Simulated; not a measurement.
# Cs2InKF6, r2SCAN: a self-consistent calculation at fixed positions

Program: an electronic-structure code (development build), plane waves with its own PAW datasets. The cell is a known structure type with other elements put in, at an estimated volume. It was generated, and needn't be a real material.

## Input

Lengths are in Å, energies in eV and positions fractional. Keys for the starting density, mixing and convergence are left out.

```yaml
crystal:
  lattice:
    - [0.0, 4.511394, 4.511394]
    - [4.511394, 0.0, 4.511394]
    - [4.511394, 4.511394, 0.0]
  atoms:
    - { symbol: Cs, position: [0.25, 0.25, 0.25] }
    - { symbol: Cs, position: [0.75, 0.75, 0.75] }
    - { symbol: In, position: [0.0, 0.0, 0.0] }
    - { symbol: K, position: [0.5, 0.5, 0.5] }
    - { symbol: F, position: [0.771, 0.229, 0.229] }
    - { symbol: F, position: [0.229, 0.771, 0.229] }
    - { symbol: F, position: [0.229, 0.771, 0.771] }
    - { symbol: F, position: [0.771, 0.229, 0.771] }
    - { symbol: F, position: [0.229, 0.229, 0.771] }
    - { symbol: F, position: [0.771, 0.771, 0.229] }
kpoints:
  mp_grid: { grid: [4, 4, 4], shift: [0.0, 0.0, 0.0] }
magnetization:
  spin_polarized: false
scf:
  occupations: { method: fermi_dirac }
  lower_state_search: "off"
hamiltonian:
  pseudopotentials: { kind: paw }
  xc: r2scan
basis:
  ecutwfc: 500
```

## Result

- Free energy: -23397.3618 eV per cell, -2339.7362 eV per atom (its zero depends on the PAW datasets)
- Energy extrapolated to zero smearing: -23397.3618 eV per cell
- Valence electrons: 82
- k-points at the start of the run: 8
- Spin: not polarised

Electrons near each atom are the smooth valence density's integral over a sphere (radii in Å: Cs 1.40, In 1.40, K 1.40, F 0.96). The spheres may overlap, only waves up to 11 Å⁻¹ are summed, and the values aren't ionic charges.

| Atom | Electrons |
|---|---|
| Cs 1 | 6.69 |
| Cs 2 | 6.69 |
| In 3 | 11.75 |
| K 4 | 7.97 |
| F 5 | 6.75 |
| F 6 | 6.75 |
| F 7 | 6.75 |
| F 8 | 6.75 |
| F 9 | 6.75 |
| F 10 | 6.75 |

Long-wave Fourier components of the smooth valence density, as its integral over the cell times exp(-iG·r), in electrons:

| h k l | d, Å | Re | Im |
|---|---|---|---|
| 0 0 1 | 5.209 | 8.34 | 0.00 |
| 0 1 0 | 5.209 | 8.34 | 0.00 |
| 1 0 0 | 5.209 | 8.34 | 0.00 |
| 1 1 1 | 5.209 | 8.34 | 0.00 |
| 0 1 1 | 4.511 | 19.0 | 0.00 |
| 1 0 1 | 4.511 | 19.0 | 0.00 |
| 1 1 0 | 4.511 | 19.0 | 0.00 |
| 0 1 -1 | 3.190 | 9.26 | 0.00 |
| 1 0 -1 | 3.190 | 9.26 | 0.00 |
| 1 1 2 | 3.190 | 9.26 | 0.00 |
| 1 2 1 | 3.190 | 9.26 | 0.00 |
| 1 -1 0 | 3.190 | 9.26 | 0.00 |
| 2 1 1 | 3.190 | 9.26 | 0.00 |
| 0 1 2 | 2.720 | 1.00 | 0.00 |

This state isn't known to be the ground state.
